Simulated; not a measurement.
# Ta8O4, r2SCAN: a self-consistent calculation at fixed positions

Program: an electronic-structure code (development build), plane waves with its own PAW datasets. The cell matches entry 1541814 of the Crystallography Open Database, at 1.009 times its volume per atom.

## Input

Lengths are in Å, energies in eV and positions fractional. Keys for the starting density, mixing and convergence are left out.

```yaml
crystal:
  lattice:
    - [-3.34950442, 3.34950442, 3.34950442]
    - [3.34950442, -3.34950442, 3.34950442]
    - [3.34950442, 3.34950442, -3.34950442]
  atoms:
    - { symbol: Ta, position: [0.0, 0.5, 0.5] }
    - { symbol: Ta, position: [0.5, 0.0, 0.5] }
    - { symbol: Ta, position: [0.5, 0.5, 0.0] }
    - { symbol: O, position: [0.25, 0.25, 0.25] }
    - { symbol: O, position: [0.75, 0.0, 0.0] }
    - { symbol: O, position: [0.0, 0.0, 0.75] }
    - { symbol: O, position: [0.0, 0.75, 0.0] }
    - { symbol: Ta, position: [0.0, 0.0, 0.0] }
    - { symbol: Ta, position: [0.5, 0.5, 0.5] }
    - { symbol: Ta, position: [0.5, 0.0, 0.0] }
    - { symbol: Ta, position: [0.0, 0.0, 0.5] }
    - { symbol: Ta, position: [0.0, 0.5, 0.0] }
kpoints:
  mp_grid: { grid: [4, 4, 4], shift: [0.5, 0.5, 0.5] }
magnetization:
  spin_polarized: false
scf:
  occupations: { method: fermi_dirac, width: 0.0133 }
  lower_state_search: "off"
hamiltonian:
  pseudopotentials: { kind: paw }
  xc: r2scan
basis:
  ecutwfc: 500
```

## Result

- Free energy: -81765.9019 eV per cell, -6813.8252 eV per atom (its zero depends on the PAW datasets)
- Energy extrapolated to zero smearing: -81765.8983 eV per cell
- Valence electrons: 128
- k-points at the start of the run: 6
- Spin: not polarised

Electrons near each atom are the smooth valence density's integral over a sphere (radii in Å: Ta 1.40, O 0.95). The spheres may overlap, only waves up to 11 Å⁻¹ are summed, and the values aren't ionic charges.

| Atom | Electrons |
|---|---|
| Ta 1 | 11.41 |
| Ta 2 | 11.41 |
| Ta 3 | 11.41 |
| O 4 | 7.24 |
| O 5 | 7.24 |
| O 6 | 7.24 |
| O 7 | 7.24 |
| Ta 8 | 19.61 |
| Ta 9 | 13.46 |
| Ta 10 | 13.46 |
| Ta 11 | 13.46 |
| Ta 12 | 13.46 |

Long-wave Fourier components of the smooth valence density, as its integral over the cell times exp(-iG·r), in electrons:

| h k l | d, Å | Re | Im |
|---|---|---|---|
| 1 0 -1 | 4.737 | 10.2 | 0.00 |
| 1 -1 0 | 4.737 | 10.2 | 0.00 |
| 0 0 1 | 4.737 | 10.2 | 0.00 |
| 0 1 0 | 4.737 | 10.2 | 0.00 |
| 0 1 -1 | 4.737 | 10.2 | 0.00 |
| 1 0 0 | 4.737 | 10.2 | 0.00 |
| 2 -1 -1 | 2.735 | 0.51 | -8.34 |
| 0 1 1 | 2.735 | 0.51 | 8.34 |
| 0 1 -2 | 2.735 | 0.51 | 8.34 |
| 0 2 -1 | 2.735 | 0.51 | -8.34 |
| 1 0 -2 | 2.735 | 0.51 | 8.34 |
| 1 1 -2 | 2.735 | 0.51 | 8.34 |
| 1 -2 0 | 2.735 | 0.51 | 8.34 |
| 1 -2 1 | 2.735 | 0.51 | 8.34 |

This state isn't known to be the ground state.
